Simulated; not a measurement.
# Ni4Se8, PBE: a self-consistent calculation at fixed positions

Program: an electronic-structure code (development build), plane waves with its own PAW datasets. The cell is a known structure type with other elements put in, at an estimated volume. It was generated, and needn't be a real material.

## Input

Lengths are in Å, energies in eV and positions fractional. Keys for the starting density, mixing and convergence are left out.

```yaml
crystal:
  lattice:
    - [5.85035, 0.0, 0.0]
    - [0.0, 5.85035, 0.0]
    - [0.0, 0.0, 5.85035]
  atoms:
    - { symbol: Ni, position: [0.0, 0.0, 0.0] }
    - { symbol: Ni, position: [0.5, 0.0, 0.5] }
    - { symbol: Ni, position: [0.5, 0.5, 0.0] }
    - { symbol: Ni, position: [0.0, 0.5, 0.5] }
    - { symbol: Se, position: [0.38616, 0.38616, 0.38616] }
    - { symbol: Se, position: [0.11384, 0.61384, 0.88616] }
    - { symbol: Se, position: [0.88616, 0.11384, 0.61384] }
    - { symbol: Se, position: [0.61384, 0.88616, 0.11384] }
    - { symbol: Se, position: [0.61384, 0.61384, 0.61384] }
    - { symbol: Se, position: [0.88616, 0.38616, 0.11384] }
    - { symbol: Se, position: [0.11384, 0.88616, 0.38616] }
    - { symbol: Se, position: [0.38616, 0.11384, 0.88616] }
kpoints:
  mp_grid: { grid: [3, 3, 3], shift: [0.0, 0.0, 0.0] }
magnetization:
  spin_polarized: false
scf:
  occupations: { method: tetrahedron }
  lower_state_search: "off"
hamiltonian:
  pseudopotentials: { kind: paw }
  xc: pbe
basis:
  ecutwfc: 420
```

## Result

- Free energy: -67113.6802 eV per cell, -5592.8067 eV per atom (its zero depends on the PAW datasets)
- Valence electrons: 200
- k-points at the start of the run: 4
- Spin: not polarised

Electrons near each atom are the smooth valence density's integral over a sphere (radii in Å: Ni 1.38, Se 1.40). The spheres may overlap, only waves up to 11 Å⁻¹ are summed, and the values aren't ionic charges.

| Atom | Electrons |
|---|---|
| Ni 1 | 17.84 |
| Ni 2 | 17.84 |
| Ni 3 | 17.84 |
| Ni 4 | 17.84 |
| Se 5 | 15.14 |
| Se 6 | 15.14 |
| Se 7 | 15.14 |
| Se 8 | 15.14 |
| Se 9 | 15.14 |
| Se 10 | 15.14 |
| Se 11 | 15.14 |
| Se 12 | 15.14 |

Long-wave Fourier components of the smooth valence density, as its integral over the cell times exp(-iG·r), in electrons:

| h k l | d, Å | Re | Im |
|---|---|---|---|
| 1 1 1 | 3.378 | 17.5 | 0.00 |
| 1 1 -1 | 3.378 | 17.5 | 0.00 |
| 1 -1 1 | 3.378 | 17.5 | 0.00 |
| 1 -1 -1 | 3.378 | 17.5 | 0.00 |
| 0 0 2 | 2.925 | 65.8 | 0.00 |
| 0 2 0 | 2.925 | 65.8 | 0.00 |
| 2 0 0 | 2.925 | 65.8 | 0.00 |
| 0 2 1 | 2.616 | 51.2 | 0.00 |
| 0 2 -1 | 2.616 | -51.2 | 0.00 |
| 1 0 2 | 2.616 | 51.2 | 0.00 |
| 1 0 -2 | 2.616 | -51.2 | 0.00 |
| 2 1 0 | 2.616 | 51.2 | 0.00 |
| 2 -1 0 | 2.616 | -51.2 | 0.00 |
| 1 2 1 | 2.388 | -36.0 | 0.00 |

This state isn't known to be the ground state.
